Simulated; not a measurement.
# RuRb2Cl6, PBE +U with spin-orbit coupling: a self-consistent calculation at fixed positions

Program: an electronic-structure code (development build), plane waves with its own PAW datasets. The cell is a known structure type with other elements put in, at an estimated volume. It was generated, and needn't be a real material.

## Input

Lengths are in Å, energies in eV and positions fractional. Keys for the starting density, mixing and convergence are left out.

```yaml
crystal:
  lattice:
    - [0.0, 5.08127456, 5.08127456]
    - [5.08127456, 0.0, 5.08127456]
    - [5.08127456, 5.08127456, 0.0]
  atoms:
    - { symbol: Ru, position: [0.0, 0.0, 0.0] }
    - { symbol: Rb, position: [0.25, 0.25, 0.25] }
    - { symbol: Rb, position: [0.75, 0.75, 0.75] }
    - { symbol: Cl, position: [0.774904004, 0.225095996, 0.225095996] }
    - { symbol: Cl, position: [0.225095996, 0.774904004, 0.774904004] }
    - { symbol: Cl, position: [0.225095996, 0.774904004, 0.225095996] }
    - { symbol: Cl, position: [0.774904004, 0.225095996, 0.774904004] }
    - { symbol: Cl, position: [0.225095996, 0.225095996, 0.774904004] }
    - { symbol: Cl, position: [0.774904004, 0.774904004, 0.225095996] }
kpoints:
  mp_grid: { grid: [3, 3, 3], shift: [0.0, 0.0, 0.0] }
magnetization:
  noncollinear: true
  spin_orbit: true
scf:
  occupations: { method: fermi_dirac }
hamiltonian:
  pseudopotentials: { kind: paw_fr }
  xc: pbe
  hubbard:
    projectors: all-electron-ortho-atomic
    sites: [{ species: Ru, l: d, u_eff: 1.57 }]
basis:
  ecutwfc: 420
```

## Result

- Free energy: -18902.5451 eV per cell, -2100.2828 eV per atom (its zero depends on the PAW datasets)
- Energy extrapolated to zero smearing: -18902.4992 eV per cell
- Valence electrons: 76
- k-points at the start of the run: 4
- Spin: spinor wavefunctions, with every site's spin moment under 0.01 μB

Electrons near each atom are the smooth valence density's integral over a sphere (radii in Å: Ru 1.40, Rb 1.40, Cl 1.28). The spheres may overlap, only waves up to 11 Å⁻¹ are summed, and the values aren't ionic charges.

| Atom | Electrons |
|---|---|
| Ru 1 | 15.39 |
| Rb 2 | 7.43 |
| Rb 3 | 7.43 |
| Cl 4 | 6.26 |
| Cl 5 | 6.26 |
| Cl 6 | 6.26 |
| Cl 7 | 6.26 |
| Cl 8 | 6.26 |
| Cl 9 | 6.26 |

Eigenvalues of the Hubbard occupation matrices (spin and orbital together):

- Ru 1 4d: 0.41 0.41 0.50 0.50 0.50 0.50 0.97 0.97 0.97 0.97

Long-wave Fourier components of the smooth valence density, as its integral over the cell times exp(-iG·r), in electrons:

| h k l | d, Å | Re | Im |
|---|---|---|---|
| 0 0 1 | 5.867 | 19.1 | 0.00 |
| 0 1 0 | 5.867 | 19.1 | 0.00 |
| 1 0 0 | 5.867 | 19.1 | 0.00 |
| 1 1 1 | 5.867 | 19.1 | 0.00 |
| 0 1 1 | 5.081 | 11.6 | 0.00 |
| 1 0 1 | 5.081 | 11.6 | 0.00 |
| 1 1 0 | 5.081 | 11.6 | 0.00 |
| 0 1 -1 | 3.593 | 13.1 | 0.00 |
| 1 0 -1 | 3.593 | 13.1 | 0.00 |
| 1 1 2 | 3.593 | 13.1 | 0.00 |
| 1 2 1 | 3.593 | 13.1 | 0.00 |
| 1 -1 0 | 3.593 | 13.1 | 0.00 |
| 2 1 1 | 3.593 | 13.1 | 0.00 |
| 0 1 2 | 3.064 | 8.64 | 0.00 |

A later search on this cell and these settings reached a state 34 meV per atom lower, so the state above isn't the ground state.
